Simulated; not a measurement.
# Mo2H, PBEsol: a self-consistent calculation at fixed positions

Program: an electronic-structure code (development build), plane waves with its own PAW datasets. The cell is a known structure type with other elements put in, at an estimated volume. It was generated, and needn't be a real material.

## Input

Lengths are in Å, energies in eV and positions fractional. Keys for the starting density, mixing and convergence are left out.

```yaml
crystal:
  lattice:
    - [2.29892644, 1.5463629, 0.0]
    - [2.29892644, -1.5463629, 0.0]
    - [0.44068309, 0.0, -4.57668924]
  atoms:
    - { symbol: Mo, position: [0.0, 0.0, 0.0] }
    - { symbol: Mo, position: [0.5, 0.5, 0.5] }
    - { symbol: H, position: [0.75, 0.75, 0.75] }
  symmetry: { detect: false, time_reversal: true }
kpoints:
  mp_grid: { grid: [7, 7, 4], shift: [0.5, 0.5, 0.5] }
magnetization:
  spin_polarized: true
scf:
  occupations: { method: cold, width: 0.0169 }
  lower_state_search: "off"
hamiltonian:
  pseudopotentials: { kind: paw }
  xc: pbesol
basis:
  ecutwfc: 420
```

## Result

- Free energy: -9809.8292 eV per cell, -3269.9431 eV per atom (its zero depends on the PAW datasets)
- Energy extrapolated to zero smearing: -9809.8292 eV per cell
- Valence electrons: 29
- k-points at the start of the run: 98
- Spin: collinear, with every site's spin moment under 0.01 μB

Electrons near each atom are the smooth valence density's integral over a sphere (radii in Å: Mo 1.40, H 0.66). The spheres may overlap, only waves up to 11 Å⁻¹ are summed, and the values aren't ionic charges.

| Atom | Electrons |
|---|---|
| Mo 1 | 12.98 |
| Mo 2 | 12.98 |
| H 3 | 0.82 |

Long-wave Fourier components of the smooth valence density, as its integral over the cell times exp(-iG·r), in electrons:

| h k l | d, Å | Re | Im |
|---|---|---|---|
| 0 0 1 | 4.577 | 0.00 | 0.78 |
| 0 1 0 | 2.562 | 0.00 | 0.57 |
| 1 0 0 | 2.562 | 0.00 | 0.57 |
| 0 1 1 | 2.289 | 10.4 | 0.00 |
| 1 0 1 | 2.289 | 10.4 | 0.00 |
| 0 0 2 | 2.288 | 10.4 | 0.00 |
| 1 1 0 | 2.288 | 10.3 | 0.00 |
| 0 1 -1 | 2.186 | 10.5 | 0.00 |
| 1 0 -1 | 2.186 | 10.5 | 0.00 |
| 1 1 1 | 2.130 | 0.00 | -0.39 |
| 1 1 -1 | 1.972 | 0.00 | 0.40 |
| 0 1 2 | 1.754 | 0.00 | -0.31 |
| 1 0 2 | 1.754 | 0.00 | -0.31 |
| 1 1 2 | 1.702 | 6.38 | 0.00 |

This state isn't known to be the ground state.
